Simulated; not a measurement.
# B6K2H6, a composed functional: a self-consistent calculation at fixed positions

Program: an electronic-structure code (development build), plane waves with its own PAW datasets. The cell is a slab in vacuum. It was generated, and needn't be a real material.

## Input

Lengths are in Å, energies in eV and positions fractional. Keys for the starting density, mixing and convergence are left out.

```yaml
crystal:
  lattice:
    - [6.530115, 0.0, 0.0]
    - [3.3816, -5.409033, 0.0]
    - [0.0, 0.0, 19.4955078]
  atoms:
    - { symbol: B, position: [0.082392, 0.377271, 0.53382295] }
    - { symbol: B, position: [0.253468, 0.287125, 0.46655798] }
    - { symbol: B, position: [0.263428, 0.001371, 0.46616121] }
    - { symbol: B, position: [0.083142, 0.100919, 0.53357327] }
    - { symbol: B, position: [0.351575, 0.098241, 0.53345786] }
    - { symbol: B, position: [0.983719, 0.275534, 0.46691403] }
    - { symbol: K, position: [0.502787, 0.531752, 0.55877915] }
    - { symbol: K, position: [0.836467, 0.842881, 0.43710297] }
    - { symbol: H, position: [0.992647, 0.545293, 0.56339187] }
    - { symbol: H, position: [0.342887, 0.350748, 0.43903933] }
    - { symbol: H, position: [0.336139, 0.839662, 0.43688346] }
    - { symbol: H, position: [0.998301, 0.038113, 0.56027574] }
    - { symbol: H, position: [0.515909, 0.030953, 0.56400212] }
    - { symbol: H, position: [0.820121, 0.34667, 0.43599788] }
kpoints:
  mp_grid: { grid: [3, 4, 1], shift: [0.5, 0.0, 0.0] }
magnetization:
  spin_polarized: false
scf:
  occupations: { method: fermi_dirac }
  lower_state_search: "off"
hamiltonian:
  pseudopotentials: { kind: paw }
  xc:
    exchange: { pbe: { weight: 1.0, kappa: 0.782, mu: 0.2038 } }
    correlation: pbe
efield:
  axis: 3
  dipole_correction: true
basis:
  ecutwfc: 420
```

## Result

- Free energy: -4094.6971 eV per cell, -292.4784 eV per atom (its zero depends on the PAW datasets)
- Energy extrapolated to zero smearing: -4094.6971 eV per cell
- Valence electrons: 42
- k-points at the start of the run: 7
- Spin: not polarised

Electrons near each atom are the smooth valence density's integral over a sphere (radii in Å: B 1.15, K 1.40, H 0.66). The spheres may overlap, only waves up to 11 Å⁻¹ are summed, and the values aren't ionic charges.

| Atom | Electrons |
|---|---|
| B 1 | 3.84 |
| B 2 | 3.89 |
| B 3 | 3.85 |
| B 4 | 4.02 |
| B 5 | 3.84 |
| B 6 | 3.79 |
| K 7 | 7.80 |
| K 8 | 7.79 |
| H 9 | 0.88 |
| H 10 | 0.93 |
| H 11 | 0.91 |
| H 12 | 0.97 |
| H 13 | 0.86 |
| H 14 | 0.87 |

Long-wave Fourier components of the smooth valence density, as its integral over the cell times exp(-iG·r), in electrons:

| h k l | d, Å | Re | Im |
|---|---|---|---|
| 0 0 1 | 19.495 | -39.2 | -0.20 |
| 0 0 2 | 9.748 | 31.7 | 0.29 |
| 0 0 3 | 6.498 | -21.1 | -0.23 |
| 1 1 0 | 5.644 | -3.01 | -3.62 |
| 1 0 0 | 5.537 | 1.93 | -3.52 |
| 1 1 1 | 5.421 | 5.39 | 6.52 |
| 1 1 -1 | 5.421 | 0.54 | 0.84 |
| 0 1 0 | 5.409 | 1.01 | -2.95 |
| 1 0 1 | 5.326 | -0.06 | 0.43 |
| 1 0 -1 | 5.326 | -3.80 | 6.83 |
| 0 1 1 | 5.212 | 0.43 | -0.09 |
| 0 1 -1 | 5.212 | -2.48 | 6.31 |
| 1 1 2 | 4.884 | -7.20 | -8.94 |
| 1 1 -2 | 4.884 | 1.48 | 1.29 |

This state isn't known to be the ground state.
